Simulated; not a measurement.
# AlH3O2, PBE: a self-consistent calculation at fixed positions

Program: an electronic-structure code (development build), plane waves with its own PAW datasets. The system is an isolated atom, molecule or cluster in a periodic box.

## Input

Lengths are in Å, energies in eV and positions fractional. Keys for the starting density, mixing and convergence are left out.

```yaml
crystal:
  lattice:
    - [15.140878, 0.0, 0.0]
    - [0.0, 15.140878, 0.0]
    - [0.0, 0.0, 15.140878]
  atoms:
    - { symbol: Al, position: [0.5, 0.5, 0.5] }
    - { symbol: H, position: [0.586527415, 0.5, 0.535546917] }
    - { symbol: O, position: [0.445999488, 0.59353163, 0.544368636] }
    - { symbol: H, position: [0.444518581, 0.596096636, 0.60841962] }
    - { symbol: O, position: [0.445999488, 0.40646837, 0.544368636] }
    - { symbol: H, position: [0.444518581, 0.403903364, 0.60841962] }
kpoints:
  mp_grid: { grid: [1, 1, 1], shift: [0.0, 0.0, 0.0] }
magnetization:
  spin_polarized: false
scf:
  occupations: { method: fermi_dirac }
  lower_state_search: "off"
hamiltonian:
  pseudopotentials: { kind: paw }
  xc: pbe
basis:
  ecutwfc: 420
```

## Result

- Free energy: -1719.0972 eV per cell, -286.5162 eV per atom (its zero depends on the PAW datasets)
- Energy extrapolated to zero smearing: -1719.0972 eV per cell
- Valence electrons: 18
- k-points at the start of the run: 1
- Spin: not polarised

Electrons near each atom are the smooth valence density's integral over a sphere (radii in Å: Al 1.40, H 0.66, O 0.95). The spheres may overlap, only waves up to 11 Å⁻¹ are summed, and the values aren't ionic charges.

| Atom | Electrons |
|---|---|
| Al 1 | 3.26 |
| H 2 | 0.73 |
| O 3 | 5.87 |
| H 4 | 1.03 |
| O 5 | 5.87 |
| H 6 | 1.03 |

Long-wave Fourier components of the smooth valence density, as its integral over the cell times exp(-iG·r), in electrons:

| h k l | d, Å | Re | Im |
|---|---|---|---|
| 0 0 1 | 15.141 | -16.8 | 4.83 |
| 0 1 0 | 15.141 | -15.2 | 0.00 |
| 1 0 0 | 15.141 | -16.6 | -4.19 |
| 0 1 1 | 10.706 | 14.2 | -4.01 |
| 0 1 -1 | 10.706 | 14.2 | 4.01 |
| 1 0 1 | 10.706 | 16.9 | -0.58 |
| 1 0 -1 | 10.706 | 14.2 | 8.35 |
| 1 1 0 | 10.706 | 14.0 | 3.32 |
| 1 -1 0 | 10.706 | 14.0 | 3.32 |
| 1 1 1 | 8.742 | -14.2 | 0.62 |
| 1 1 -1 | 8.742 | -12.0 | -6.78 |
| 1 -1 1 | 8.742 | -14.2 | 0.62 |
| 1 -1 -1 | 8.742 | -12.0 | -6.78 |
| 0 0 2 | 7.570 | 13.7 | -8.59 |

This state isn't known to be the ground state.
